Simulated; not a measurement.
# Ir4Eu2Ga6, PBE: a self-consistent calculation at fixed positions

Program: an electronic-structure code (development build), plane waves with its own PAW datasets. The cell is a known structure type with other elements put in, at an estimated volume. It was generated, and needn't be a real material.

## Input

Lengths are in Å, energies in eV and positions fractional. Keys for the starting density, mixing and convergence are left out.

```yaml
crystal:
  lattice:
    - [5.180656, 3.934863, 0.0]
    - [5.180656, -3.934863, 0.0]
    - [0.0, 0.0, -5.311631]
  atoms:
    - { symbol: Ir, position: [0.209, 0.209, 0.0] }
    - { symbol: Ir, position: [0.791, 0.791, 0.5] }
    - { symbol: Ir, position: [0.791, 0.791, 0.0] }
    - { symbol: Ir, position: [0.209, 0.209, 0.5] }
    - { symbol: Eu, position: [0.337, 0.663, 0.75] }
    - { symbol: Eu, position: [0.663, 0.337, 0.25] }
    - { symbol: Ga, position: [0.551, 0.079, 0.75] }
    - { symbol: Ga, position: [0.449, 0.921, 0.25] }
    - { symbol: Ga, position: [0.079, 0.551, 0.25] }
    - { symbol: Ga, position: [0.921, 0.449, 0.75] }
    - { symbol: Ga, position: [0.935, 0.065, 0.75] }
    - { symbol: Ga, position: [0.065, 0.935, 0.25] }
kpoints:
  mp_grid: { grid: [3, 3, 4], shift: [0.5, 0.5, 0.0] }
magnetization:
  spin_polarized: false
scf:
  occupations: { method: fermi_dirac }
  lower_state_search: "off"
hamiltonian:
  pseudopotentials: { kind: paw }
  xc: pbe
basis:
  ecutwfc: 420
```

## Result

- Free energy: -87964.8252 eV per cell, -7330.4021 eV per atom (its zero depends on the PAW datasets)
- Energy extrapolated to zero smearing: -87963.8830 eV per cell
- Valence electrons: 180
- k-points at the start of the run: 12
- Spin: not polarised

Electrons near each atom are the smooth valence density's integral over a sphere (radii in Å: Ir 1.40, Eu 1.40, Ga 1.40). The spheres may overlap, only waves up to 11 Å⁻¹ are summed, and the values aren't ionic charges.

| Atom | Electrons |
|---|---|
| Ir 1 | 16.28 |
| Ir 2 | 16.28 |
| Ir 3 | 16.28 |
| Ir 4 | 16.28 |
| Eu 5 | 14.68 |
| Eu 6 | 14.68 |
| Ga 7 | 12.49 |
| Ga 8 | 12.49 |
| Ga 9 | 12.49 |
| Ga 10 | 12.49 |
| Ga 11 | 12.43 |
| Ga 12 | 12.43 |

Long-wave Fourier components of the smooth valence density, as its integral over the cell times exp(-iG·r), in electrons:

| h k l | d, Å | Re | Im |
|---|---|---|---|
| 1 0 0 | 6.267 | 20.1 | 0.00 |
| 0 1 0 | 6.267 | 20.1 | 0.00 |
| 1 1 0 | 5.181 | -30.4 | 0.00 |
| 0 1 1 | 4.052 | 4.34 | 0.00 |
| 0 1 -1 | 4.052 | -4.34 | 0.00 |
| 1 0 1 | 4.052 | -4.34 | 0.00 |
| 1 0 -1 | 4.052 | 4.34 | 0.00 |
| 1 -1 0 | 3.935 | 12.1 | 0.00 |
| 1 2 0 | 3.163 | -19.3 | 0.00 |
| 2 1 0 | 3.163 | -19.3 | 0.00 |
| 1 -1 1 | 3.162 | -24.9 | 0.00 |
| 1 -1 -1 | 3.162 | 24.9 | 0.00 |
| 2 0 0 | 3.134 | -7.67 | 0.00 |
| 0 2 0 | 3.134 | -7.67 | 0.00 |

This state isn't known to be the ground state.
